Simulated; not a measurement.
# Nb3Mn3Si3, a composed functional: a self-consistent calculation at fixed positions

Program: an electronic-structure code (development build), plane waves with its own PAW datasets. The cell matches entry 1008919 of the Crystallography Open Database, at 1.024 times its volume per atom.

## Input

Lengths are in Å, energies in eV and positions fractional. Keys for the starting density, mixing and convergence are left out.

```yaml
crystal:
  lattice:
    - [6.466974, 0.0, 0.0]
    - [-3.233487, 5.600565, 0.0]
    - [0.0, 0.0, 3.581228]
  atoms:
    - { symbol: Nb, position: [0.589, 0.0, 0.5] }
    - { symbol: Nb, position: [0.411, 0.411, 0.5] }
    - { symbol: Nb, position: [0.0, 0.589, 0.5] }
    - { symbol: Mn, position: [0.242, 0.0, 0.0] }
    - { symbol: Mn, position: [0.758, 0.758, 0.0] }
    - { symbol: Mn, position: [0.0, 0.242, 0.0] }
    - { symbol: Si, position: [0.3333, 0.6667, 0.0] }
    - { symbol: Si, position: [0.6667, 0.3333, 0.0] }
    - { symbol: Si, position: [0.0, 0.0, 0.5] }
kpoints:
  mp_grid: { grid: [3, 3, 5], shift: [0.0, 0.0, 0.5] }
magnetization:
  spin_polarized: false
scf:
  occupations: { method: gaussian, width: 0.2195 }
  lower_state_search: "off"
hamiltonian:
  pseudopotentials: { kind: paw }
  xc:
    exchange: { pbe: { weight: 1.0, kappa: 1.053, mu: 0.1424 } }
    correlation: { pbe: { weight: 1.0, beta: 0.0799 } }
basis:
  ecutwfc: 420
```

## Result

- Free energy: -26978.7045 eV per cell, -2997.6338 eV per atom (its zero depends on the PAW datasets)
- Energy extrapolated to zero smearing: -26978.5969 eV per cell
- Valence electrons: 96
- k-points at the start of the run: 12
- Spin: not polarised

Electrons near each atom are the smooth valence density's integral over a sphere (radii in Å: Nb 1.40, Mn 1.40, Si 1.40). The spheres may overlap, only waves up to 11 Å⁻¹ are summed, and the values aren't ionic charges.

| Atom | Electrons |
|---|---|
| Nb 1 | 11.34 |
| Nb 2 | 11.34 |
| Nb 3 | 11.34 |
| Mn 4 | 14.88 |
| Mn 5 | 14.88 |
| Mn 6 | 14.88 |
| Si 7 | 3.85 |
| Si 8 | 3.85 |
| Si 9 | 4.10 |

Long-wave Fourier components of the smooth valence density, as its integral over the cell times exp(-iG·r), in electrons:

| h k l | d, Å | Re | Im |
|---|---|---|---|
| 0 1 0 | 5.601 | 7.39 | 0.00 |
| 1 0 0 | 5.601 | 7.39 | 0.00 |
| 1 -1 0 | 5.601 | 7.38 | 0.00 |
| 0 0 1 | 3.581 | 12.0 | 0.00 |
| 1 1 0 | 3.233 | -15.0 | -6.35 |
| 1 -2 0 | 3.233 | -15.0 | -6.35 |
| 2 -1 0 | 3.233 | -15.0 | 6.35 |
| 0 1 1 | 3.017 | 14.0 | 0.00 |
| 0 1 -1 | 3.017 | 14.0 | 0.00 |
| 1 0 1 | 3.017 | 14.0 | 0.00 |
| 1 0 -1 | 3.017 | 14.0 | 0.00 |
| 1 -1 1 | 3.017 | 14.0 | 0.00 |
| 1 -1 -1 | 3.017 | 14.0 | 0.00 |
| 0 2 0 | 2.800 | 1.76 | 0.00 |

This state isn't known to be the ground state.
